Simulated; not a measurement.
# Lu4Ba3O9, revPBE: a self-consistent calculation at fixed positions

Program: an electronic-structure code (development build), plane waves with its own PAW datasets. The cell matches entry 2002320 of the Crystallography Open Database, at 1.033 times its volume per atom.

## Input

Lengths are in Å, energies in eV and positions fractional. Keys for the starting density, mixing and convergence are left out.

```yaml
crystal:
  lattice:
    - [3.048027, 5.279335, 0.0]
    - [-3.048027, 5.279335, 0.0]
    - [0.0, -3.519556, 8.341384]
  atoms:
    - { symbol: Lu, position: [0.4373, 0.4373, 0.3119] }
    - { symbol: Ba, position: [0.0, 0.0, 0.0] }
    - { symbol: Lu, position: [0.868, 0.868, 0.604] }
    - { symbol: Ba, position: [0.1747, 0.1747, 0.5241] }
    - { symbol: Lu, position: [0.7331, 0.7331, 0.1993] }
    - { symbol: Lu, position: [0.3178, 0.3178, 0.9534] }
    - { symbol: Ba, position: [0.5868, 0.5868, 0.7604] }
    - { symbol: O, position: [0.146, 0.032, 0.771] }
    - { symbol: O, position: [0.593, 0.146, 0.771] }
    - { symbol: O, position: [0.032, 0.593, 0.771] }
    - { symbol: O, position: [0.112, 0.592, 0.417] }
    - { symbol: O, position: [0.713, 0.112, 0.417] }
    - { symbol: O, position: [0.592, 0.713, 0.417] }
    - { symbol: O, position: [0.056, 0.476, 0.108] }
    - { symbol: O, position: [0.576, 0.056, 0.108] }
    - { symbol: O, position: [0.476, 0.576, 0.108] }
kpoints:
  mp_grid: { grid: [4, 4, 2], shift: [0.5, 0.5, 0.5] }
magnetization:
  spin_polarized: false
scf:
  occupations: { method: gaussian, width: 0.0335 }
  lower_state_search: "off"
hamiltonian:
  pseudopotentials: { kind: paw }
  xc: revpbe
basis:
  ecutwfc: 420
```

## Result

- Free energy: -81978.4443 eV per cell, -5123.6528 eV per atom (its zero depends on the PAW datasets)
- Energy extrapolated to zero smearing: -81978.4443 eV per cell
- Valence electrons: 184
- k-points at the start of the run: 16
- Spin: not polarised

Electrons near each atom are the smooth valence density's integral over a sphere (radii in Å: Lu 1.40, Ba 1.40, O 0.95). The spheres may overlap, only waves up to 11 Å⁻¹ are summed, and the values aren't ionic charges.

| Atom | Electrons |
|---|---|
| Lu 1 | 23.23 |
| Ba 2 | 7.45 |
| Lu 3 | 23.09 |
| Ba 4 | 7.42 |
| Lu 5 | 23.41 |
| Lu 6 | 23.27 |
| Ba 7 | 7.39 |
| O 8 | 5.67 |
| O 9 | 5.67 |
| O 10 | 5.67 |
| O 11 | 5.68 |
| O 12 | 5.68 |
| O 13 | 5.68 |
| O 14 | 5.76 |
| O 15 | 5.76 |
| O 16 | 5.76 |

Long-wave Fourier components of the smooth valence density, as its integral over the cell times exp(-iG·r), in electrons:

| h k l | d, Å | Re | Im |
|---|---|---|---|
| 0 0 1 | 8.341 | 3.64 | -15.6 |
| 1 1 -1 | 5.166 | -15.2 | -9.12 |
| 0 1 0 | 5.166 | -15.2 | 9.12 |
| 1 0 0 | 5.166 | -15.2 | 9.12 |
| 1 1 0 | 4.864 | -22.8 | 49.7 |
| 0 1 -1 | 4.864 | -22.8 | -49.7 |
| 1 0 -1 | 4.864 | -22.8 | -49.7 |
| 0 0 2 | 4.171 | -7.10 | -4.60 |
| 0 1 1 | 4.035 | -0.90 | 9.10 |
| 1 0 1 | 4.035 | -0.90 | 9.10 |
| 1 1 -2 | 4.035 | -0.90 | -9.10 |
| 0 1 -2 | 3.632 | -18.3 | 1.86 |
| 1 0 -2 | 3.632 | -18.3 | 1.86 |
| 1 1 1 | 3.632 | -18.3 | -1.86 |

This state isn't known to be the ground state.
